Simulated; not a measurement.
# AgBi2O4Br, LDA +U: a self-consistent calculation at fixed positions

Program: an electronic-structure code (development build), plane waves with its own PAW datasets. The cell is a known structure type with other elements put in, then strained and with its atoms displaced. It was generated, and needn't be a real material.

## Input

Lengths are in Å, energies in eV and positions fractional. Keys for the starting density, mixing and convergence are left out.

```yaml
crystal:
  lattice:
    - [3.892654, 0.08923, -0.039869]
    - [0.08923, 3.740879, 0.091043]
    - [-0.093585, 0.213705, 9.372169]
  atoms:
    - { symbol: Ag, position: [0.0023, 0.99361, 0.999493] }
    - { symbol: Bi, position: [0.505638, 0.498569, 0.720125] }
    - { symbol: Bi, position: [0.496588, 0.505351, 0.275932] }
    - { symbol: O, position: [0.490927, 0.995569, 0.841284] }
    - { symbol: O, position: [0.99502, 0.495732, 0.840919] }
    - { symbol: O, position: [0.510648, 0.992239, 0.16531] }
    - { symbol: O, position: [0.007893, 0.503999, 0.165558] }
    - { symbol: Br, position: [0.002082, 0.994173, 0.49373] }
kpoints:
  mp_grid: { grid: [5, 5, 2], shift: [0.5, 0.0, 0.0] }
magnetization:
  spin_polarized: false
scf:
  occupations: { method: fermi_dirac, width: 0.0103 }
  lower_state_search: "off"
hamiltonian:
  pseudopotentials: { kind: paw }
  xc: lda
  hubbard:
    projectors: all-electron-ortho-atomic
    sites: [{ species: Ag, l: d, u_eff: 4.62 }]
basis:
  ecutwfc: 420
```

## Result

- Free energy: -36538.7042 eV per cell, -4567.3380 eV per atom (its zero depends on the PAW datasets)
- Energy extrapolated to zero smearing: -36538.7012 eV per cell
- Valence electrons: 80
- k-points at the start of the run: 26
- Spin: not polarised

Electrons near each atom are the smooth valence density's integral over a sphere (radii in Å: Ag 1.40, Bi 1.40, O 0.95, Br 1.40). The spheres may overlap, only waves up to 11 Å⁻¹ are summed, and the values aren't ionic charges.

| Atom | Electrons |
|---|---|
| Ag 1 | 17.87 |
| Bi 2 | 12.80 |
| Bi 3 | 12.90 |
| O 4 | 5.53 |
| O 5 | 5.49 |
| O 6 | 5.58 |
| O 7 | 5.52 |
| Br 8 | 6.04 |

Eigenvalues of the Hubbard occupation matrices (for one spin):

- Ag 1 4d: 0.89 0.97 0.98 1.00 1.00

Long-wave Fourier components of the smooth valence density, as its integral over the cell times exp(-iG·r), in electrons:

| h k l | d, Å | Re | Im |
|---|---|---|---|
| 0 0 1 | 9.363 | 19.2 | -0.51 |
| 0 0 2 | 4.681 | -9.53 | 0.37 |
| 1 0 0 | 3.889 | -0.73 | -0.17 |
| 0 1 0 | 3.735 | -0.57 | 1.32 |
| 1 0 -1 | 3.619 | 14.0 | -0.14 |
| 1 0 1 | 3.564 | 13.2 | -0.27 |
| 0 1 1 | 3.527 | 14.2 | 0.50 |
| 0 1 -1 | 3.413 | 12.8 | 0.65 |
| 0 0 3 | 3.121 | 0.21 | 1.19 |
| 1 0 -2 | 3.024 | 30.0 | -0.97 |
| 0 1 2 | 2.990 | 30.2 | 0.93 |
| 1 0 2 | 2.960 | 30.0 | 0.34 |
| 0 1 -2 | 2.854 | 28.5 | -0.35 |
| 1 1 0 | 2.760 | 11.9 | -0.12 |

This state isn't known to be the ground state.
